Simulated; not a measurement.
# Cd2Gd4S8, r2SCAN: a self-consistent calculation at fixed positions

Program: an electronic-structure code (development build), plane waves with its own PAW datasets. The cell is a known structure type with other elements put in, at an estimated volume. It was generated, and needn't be a real material.

## Input

Lengths are in Å, energies in eV and positions fractional. Keys for the starting density, mixing and convergence are left out.

```yaml
crystal:
  lattice:
    - [0.0, 5.58276574, 5.58276574]
    - [5.58276574, 0.0, 5.58276574]
    - [5.58276574, 5.58276574, 0.0]
  atoms:
    - { symbol: Cd, position: [0.125, 0.125, 0.125] }
    - { symbol: Cd, position: [0.875, 0.875, 0.875] }
    - { symbol: Gd, position: [0.5, 0.5, 0.5] }
    - { symbol: Gd, position: [0.0, 0.5, 0.5] }
    - { symbol: Gd, position: [0.5, 0.5, 0.0] }
    - { symbol: Gd, position: [0.5, 0.0, 0.5] }
    - { symbol: S, position: [0.2591, 0.2591, 0.2591] }
    - { symbol: S, position: [0.2773, 0.7409, 0.7409] }
    - { symbol: S, position: [0.2591, 0.2591, 0.7227] }
    - { symbol: S, position: [0.7409, 0.2773, 0.7409] }
    - { symbol: S, position: [0.7227, 0.2591, 0.2591] }
    - { symbol: S, position: [0.7409, 0.7409, 0.7409] }
    - { symbol: S, position: [0.2591, 0.7227, 0.2591] }
    - { symbol: S, position: [0.7409, 0.7409, 0.2773] }
kpoints:
  mp_grid: { grid: [3, 3, 3], shift: [0.0, 0.0, 0.0] }
magnetization:
  spin_polarized: false
scf:
  occupations: { method: fermi_dirac }
  lower_state_search: standard
hamiltonian:
  pseudopotentials: { kind: paw }
  xc: r2scan
basis:
  ecutwfc: 500
```

## Result

- Free energy: -61159.8870 eV per cell, -4368.5634 eV per atom (its zero depends on the PAW datasets)
- Energy extrapolated to zero smearing: -61159.5959 eV per cell
- Valence electrons: 160
- k-points at the start of the run: 4
- Spin: not polarised

Electrons near each atom are the smooth valence density's integral over a sphere (radii in Å: Cd 1.40, Gd 1.40, S 1.32). The spheres may overlap, only waves up to 11 Å⁻¹ are summed, and the values aren't ionic charges.

| Atom | Electrons |
|---|---|
| Cd 1 | 18.61 |
| Cd 2 | 18.61 |
| Gd 3 | 15.86 |
| Gd 4 | 15.86 |
| Gd 5 | 15.86 |
| Gd 6 | 15.86 |
| S 7 | 5.44 |
| S 8 | 5.44 |
| S 9 | 5.44 |
| S 10 | 5.44 |
| S 11 | 5.44 |
| S 12 | 5.44 |
| S 13 | 5.44 |
| S 14 | 5.44 |

Long-wave Fourier components of the smooth valence density, as its integral over the cell times exp(-iG·r), in electrons:

| h k l | d, Å | Re | Im |
|---|---|---|---|
| 0 0 1 | 6.446 | -9.07 | 0.00 |
| 0 1 0 | 6.446 | -9.07 | 0.00 |
| 1 0 0 | 6.446 | -9.07 | 0.00 |
| 1 1 1 | 6.446 | 9.07 | 0.00 |
| 0 1 -1 | 3.948 | 31.4 | 0.00 |
| 1 0 -1 | 3.948 | 31.4 | 0.00 |
| 1 1 2 | 3.948 | -31.4 | 0.00 |
| 1 -1 0 | 3.948 | 31.4 | 0.00 |
| 1 2 1 | 3.948 | -31.4 | 0.00 |
| 2 1 1 | 3.948 | -31.4 | 0.00 |
| 0 1 2 | 3.366 | -42.5 | 0.00 |
| 0 2 1 | 3.366 | -42.5 | 0.00 |
| 1 0 2 | 3.366 | -42.5 | 0.00 |
| 1 1 -1 | 3.366 | 42.5 | 0.00 |

This state isn't known to be the ground state.
